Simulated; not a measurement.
# O6HfNa2H6, a composed functional: a self-consistent calculation at fixed positions

Program: an electronic-structure code (development build), plane waves with its own PAW datasets. The cell is strained, with displaced atoms. It was generated, and needn't be a real material.

## Input

Lengths are in Å, energies in eV and positions fractional. Keys for the starting density, mixing and convergence are left out.

```yaml
crystal:
  lattice:
    - [2.99821, 1.722685, 4.277752]
    - [-3.205827, 1.443969, 4.511287]
    - [-0.345184, -3.54301, 4.532213]
  atoms:
    - { symbol: O, position: [0.594339, 0.863044, 0.284709] }
    - { symbol: O, position: [0.286671, 0.594462, 0.870302] }
    - { symbol: O, position: [0.87062, 0.283175, 0.58552] }
    - { symbol: O, position: [0.426972, 0.137414, 0.699203] }
    - { symbol: O, position: [0.712116, 0.407022, 0.134336] }
    - { symbol: O, position: [0.146064, 0.704871, 0.41575] }
    - { symbol: Hf, position: [0.494495, 0.511723, 0.487397] }
    - { symbol: Na, position: [0.831554, 0.837024, 0.814236] }
    - { symbol: Na, position: [0.170571, 0.179312, 0.157711] }
    - { symbol: H, position: [0.64198, 0.942701, 0.364616] }
    - { symbol: H, position: [0.375426, 0.646891, 0.948935] }
    - { symbol: H, position: [0.936378, 0.373532, 0.638403] }
    - { symbol: H, position: [0.358368, 0.058104, 0.640639] }
    - { symbol: H, position: [0.640017, 0.360887, 0.065193] }
    - { symbol: H, position: [0.055217, 0.618239, 0.375994] }
kpoints:
  mp_grid: { grid: [4, 4, 4], shift: [0.5, 0.0, 0.5] }
magnetization:
  spin_polarized: false
scf:
  occupations: { method: gaussian, width: 0.014 }
  lower_state_search: "off"
hamiltonian:
  pseudopotentials: { kind: paw }
  xc:
    exchange: { pbe: { weight: 1.0, kappa: 0.575, mu: 0.2267 } }
    correlation: lda
basis:
  ecutwfc: 420
```

## Result

- Free energy: -22353.3967 eV per cell, -1490.2264 eV per atom (its zero depends on the PAW datasets)
- Energy extrapolated to zero smearing: -22353.3967 eV per cell
- Valence electrons: 86
- k-points at the start of the run: 32
- Spin: not polarised

Electrons near each atom are the smooth valence density's integral over a sphere (radii in Å: O 0.95, Hf 1.40, Na 1.40, H 0.66). The spheres may overlap, only waves up to 11 Å⁻¹ are summed, and the values aren't ionic charges.

| Atom | Electrons |
|---|---|
| O 1 | 5.99 |
| O 2 | 5.86 |
| O 3 | 5.94 |
| O 4 | 6.01 |
| O 5 | 6.03 |
| O 6 | 5.99 |
| Hf 7 | 24.75 |
| Na 8 | 8.42 |
| Na 9 | 8.39 |
| H 10 | 1.13 |
| H 11 | 1.04 |
| H 12 | 1.16 |
| H 13 | 1.19 |
| H 14 | 1.50 |
| H 15 | 1.05 |

Long-wave Fourier components of the smooth valence density, as its integral over the cell times exp(-iG·r), in electrons:

| h k l | d, Å | Re | Im |
|---|---|---|---|
| 1 0 0 | 4.921 | -19.6 | -0.44 |
| 0 0 1 | 4.847 | -19.6 | -1.24 |
| 0 1 0 | 4.809 | -19.4 | 1.06 |
| 0 1 1 | 4.446 | 15.4 | 0.70 |
| 1 1 1 | 4.426 | -33.9 | -1.37 |
| 1 0 1 | 3.966 | 15.1 | 2.04 |
| 1 1 0 | 3.953 | 15.7 | 0.12 |
| 1 0 -1 | 3.099 | 17.5 | -1.87 |
| 1 -1 0 | 3.085 | 16.3 | 3.32 |
| 0 1 -1 | 2.874 | 16.6 | -4.16 |
| 1 1 2 | 2.849 | 9.25 | 1.86 |
| 1 2 1 | 2.828 | 7.59 | 0.03 |
| 1 -1 -1 | 2.745 | -5.04 | -0.50 |
| 2 1 1 | 2.731 | 8.02 | 1.98 |

This state isn't known to be the ground state.
